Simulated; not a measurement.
# Ba2Bi2O6, PBE: a self-consistent calculation at fixed positions

Program: an electronic-structure code (development build), plane waves with its own PAW datasets. The cell is disordered. It was generated, and needn't be a real material.

## Input

Lengths are in Å, energies in eV and positions fractional. Keys for the starting density, mixing and convergence are left out.

```yaml
crystal:
  lattice:
    - [5.786287, 0.44093, -0.059739]
    - [1.234846, 5.187707, -0.014167]
    - [0.302892, -0.136595, 5.848633]
  atoms:
    - { symbol: Ba, position: [0.682, 0.837878, 0.237044] }
    - { symbol: Ba, position: [0.091829, 0.198775, 0.069569] }
    - { symbol: Bi, position: [0.904687, 0.672786, 0.724114] }
    - { symbol: Bi, position: [0.629373, 0.362888, 0.543052] }
    - { symbol: O, position: [0.245055, 0.67079, 0.154071] }
    - { symbol: O, position: [0.523164, 0.158047, 0.851] }
    - { symbol: O, position: [0.41491, 0.897739, 0.745903] }
    - { symbol: O, position: [0.289567, 0.103989, 0.512008] }
    - { symbol: O, position: [0.618881, 0.420354, 0.970693] }
    - { symbol: O, position: [0.165866, 0.528679, 0.409718] }
kpoints:
  mp_grid: { grid: [3, 4, 3], shift: [0.5, 0.5, 0.5] }
magnetization:
  spin_polarized: false
scf:
  occupations: { method: fermi_dirac }
  lower_state_search: "off"
hamiltonian:
  pseudopotentials: { kind: paw }
  xc: pbe
basis:
  ecutwfc: 420
```

## Result

- Free energy: -40084.9615 eV per cell, -4008.4962 eV per atom (its zero depends on the PAW datasets)
- Energy extrapolated to zero smearing: -40084.8982 eV per cell
- Valence electrons: 86
- k-points at the start of the run: 18
- Spin: not polarised

Electrons near each atom are the smooth valence density's integral over a sphere (radii in Å: Ba 1.40, Bi 1.40, O 0.95). The spheres may overlap, only waves up to 11 Å⁻¹ are summed, and the values aren't ionic charges.

| Atom | Electrons |
|---|---|
| Ba 1 | 7.47 |
| Ba 2 | 7.43 |
| Bi 3 | 12.88 |
| Bi 4 | 12.77 |
| O 5 | 5.38 |
| O 6 | 5.47 |
| O 7 | 5.37 |
| O 8 | 5.38 |
| O 9 | 5.46 |
| O 10 | 5.43 |

Long-wave Fourier components of the smooth valence density, as its integral over the cell times exp(-iG·r), in electrons:

| h k l | d, Å | Re | Im |
|---|---|---|---|
| 0 0 1 | 5.851 | -5.15 | 9.08 |
| 1 0 0 | 5.521 | -7.96 | 4.05 |
| 0 1 0 | 5.077 | -8.58 | -0.54 |
| 1 1 0 | 4.481 | -6.47 | 3.55 |
| 1 0 1 | 4.111 | -7.18 | -4.57 |
| 1 0 -1 | 3.927 | 10.6 | 3.33 |
| 0 1 -1 | 3.886 | 3.61 | 0.99 |
| 0 1 1 | 3.785 | 5.04 | 2.53 |
| 1 1 1 | 3.581 | 2.28 | -9.09 |
| 1 1 -1 | 3.535 | 2.01 | 3.31 |
| 1 -1 0 | 3.272 | -5.97 | -17.3 |
| 0 0 2 | 2.926 | 1.65 | -4.71 |
| 1 -1 1 | 2.911 | 20.6 | 3.27 |
| 2 1 0 | 2.813 | -12.5 | 6.38 |

This state isn't known to be the ground state.
